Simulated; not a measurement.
# Ni4O6, r2SCAN +U: a self-consistent calculation at fixed positions

Program: an electronic-structure code (development build), plane waves with its own PAW datasets. The cell is a known structure type with other elements put in, at an estimated volume. It was generated, and needn't be a real material.

## Input

Lengths are in Å, energies in eV and positions fractional. Keys for the starting density, mixing and convergence are left out.

```yaml
crystal:
  lattice:
    - [5.228862, 0.0, 0.0]
    - [0.0, 2.7627, -4.029236]
    - [-2.282259, 1.556858, 4.029236]
  atoms:
    - { symbol: Ni, position: [0.3, 0.1, 0.2], spin: 2.0 }
    - { symbol: Ni, position: [0.2, 0.4, 0.8], spin: 2.0 }
    - { symbol: Ni, position: [0.7, 0.9, 0.8], spin: 2.0 }
    - { symbol: Ni, position: [0.8, 0.6, 0.2], spin: 2.0 }
    - { symbol: O, position: [0.75, 0.8, 0.05], spin: 0.0 }
    - { symbol: O, position: [0.75, 0.7, 0.5], spin: 0.0 }
    - { symbol: O, position: [0.75, 0.25, 0.95], spin: 0.0 }
    - { symbol: O, position: [0.25, 0.2, 0.95], spin: 0.0 }
    - { symbol: O, position: [0.25, 0.3, 0.5], spin: 0.0 }
    - { symbol: O, position: [0.25, 0.75, 0.05], spin: 0.0 }
kpoints:
  mp_grid: { grid: [4, 5, 5], shift: [0.5, 0.0, 0.0] }
magnetization:
  spin_polarized: true
scf:
  occupations: { method: fermi_dirac }
hamiltonian:
  pseudopotentials: { kind: paw }
  xc: r2scan
  hubbard:
    projectors: all-electron-ortho-atomic
    sites: [{ species: Ni, l: d, u_eff: 3.43 }]
basis:
  ecutwfc: 500
```

## Result

- Free energy: -26751.3649 eV per cell, -2675.1365 eV per atom (its zero depends on the PAW datasets)
- Energy extrapolated to zero smearing: -26751.3036 eV per cell
- Valence electrons: 108
- k-points at the start of the run: 30
- Spin: collinear
- Total spin moment of the cell: about 3.6 μB

Electrons near each atom are the smooth valence density's integral over a sphere (radii in Å: Ni 1.38, O 0.95). The spheres may overlap, only waves up to 11 Å⁻¹ are summed, and the values aren't ionic charges. The spin moments are the program's own, from other spheres that don't overlap.

| Atom | Electrons | Spin moment, μB |
|---|---|---|
| Ni 1 | 22.87 | 0.51 |
| Ni 2 | 22.87 | 0.51 |
| Ni 3 | 22.87 | 0.51 |
| Ni 4 | 22.87 | 0.51 |
| O 5 | 6.55 | 0.18 |
| O 6 | 6.55 | 0.18 |
| O 7 | 6.55 | 0.18 |
| O 8 | 6.55 | 0.18 |
| O 9 | 6.55 | 0.18 |
| O 10 | 6.55 | 0.18 |

Long-wave Fourier components of the smooth valence density, as the integral over the cell of the density times exp(-iG·r), in electrons:

| h k l | d, Å | Re | Im |
|---|---|---|---|
| 0 0 1 | 3.562 | 26.7 | 0.00 |
| 1 1 -1 | 3.562 | 26.6 | 0.00 |
| 1 -1 0 | 3.562 | 26.6 | 0.00 |
| 1 1 0 | 2.603 | -47.6 | 0.00 |
| 2 0 -1 | 2.603 | -47.6 | 0.00 |
| 1 -1 1 | 2.603 | -47.6 | 0.00 |
| 1 -1 -1 | 2.443 | 40.0 | 0.00 |
| 0 2 -1 | 2.443 | 40.0 | 0.00 |
| 1 1 -2 | 2.443 | 40.0 | 0.00 |
| 2 0 0 | 2.201 | -56.5 | 0.00 |
| 2 -1 -1 | 2.136 | -8.06 | 0.00 |
| 0 1 1 | 2.136 | 8.06 | 0.00 |
| 0 1 -2 | 2.136 | -8.06 | 0.00 |
| 1 2 -1 | 2.136 | -8.06 | 0.00 |

This state isn't known to be the ground state.
